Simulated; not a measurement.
# LiP2Ni2As, CAM-B3LYP: a self-consistent calculation at fixed positions

Program: an electronic-structure code (development build), plane waves with its own PAW datasets. The cell is a crystal's, with a point defect. It was generated, and needn't be a real material.

## Input

Lengths are in Å, energies in eV and positions fractional. Keys for the starting density, mixing and convergence are left out.

```yaml
crystal:
  lattice:
    - [-0.077352, 4.159061, -0.130099]
    - [4.295011, -0.077352, 0.04698]
    - [2.051402, 2.199883, -5.136086]
  atoms:
    - { symbol: Li, position: [0.964436, 0.000893, 0.006606] }
    - { symbol: P, position: [0.368404, 0.393101, 0.224504] }
    - { symbol: P, position: [0.624473, 0.594629, 0.770988] }
    - { symbol: Ni, position: [0.75769, 0.264932, 0.486189] }
    - { symbol: Ni, position: [0.247424, 0.719881, 0.536081] }
    - { symbol: As, position: [0.974884, 0.521242, 0.962493] }
kpoints:
  mp_grid: { grid: [3, 3, 2], shift: [0, 0, 0] }
magnetization:
  spin_polarized: false
scf:
  occupations: { method: fermi_dirac }
hamiltonian:
  pseudopotentials: { kind: paw }
  xc: cam_b3lyp
basis:
  ecutwfc: 420
```

## Result

The hybrid ran on the mesh above. Its free energy and density were then corrected to a 5×5×4 mesh, by adding the change that a BLYP run showed between the two meshes.

- Free energy: -18282.2252 eV per cell, -3047.0375 eV per atom (its zero depends on the PAW datasets)
- Valence electrons: 64
- k-points at the start of the run: 10
- Spin: not polarised

Electrons near each atom are the smooth valence density's integral over a sphere (radii in Å: Li 1.40, P 1.39, Ni 1.38, As 1.40). The spheres may overlap, only waves up to 11 Å⁻¹ are summed, and the values aren't ionic charges.

| Atom | Electrons |
|---|---|
| Li 1 | 3.24 |
| P 2 | 4.71 |
| P 3 | 4.97 |
| Ni 4 | 17.56 |
| Ni 5 | 17.81 |
| As 6 | 14.89 |

Long-wave Fourier components of the smooth valence density, as its integral over the cell times exp(-iG·r), in electrons:

| h k l | d, Å | Re | Im |
|---|---|---|---|
| 0 0 1 | 5.086 | -16.1 | 5.15 |
| 0 1 0 | 3.984 | -18.2 | 1.14 |
| 1 0 1 | 3.929 | 12.2 | 4.39 |
| 0 1 1 | 3.926 | -13.7 | -1.46 |
| 1 0 0 | 3.763 | 10.8 | 2.15 |
| 1 -1 0 | 3.038 | -31.8 | -0.82 |
| 1 1 1 | 2.932 | -31.6 | -0.95 |
| 1 0 2 | 2.709 | 3.56 | 7.04 |
| 0 1 -1 | 2.688 | 1.85 | 4.38 |
| 1 -1 1 | 2.680 | 19.2 | -7.70 |
| 0 1 2 | 2.635 | -1.10 | -3.52 |
| 1 1 2 | 2.574 | 19.0 | -6.83 |
| 1 0 -1 | 2.550 | 7.34 | -0.51 |
| 0 0 2 | 2.543 | 31.1 | 0.47 |

This state isn't known to be the ground state.
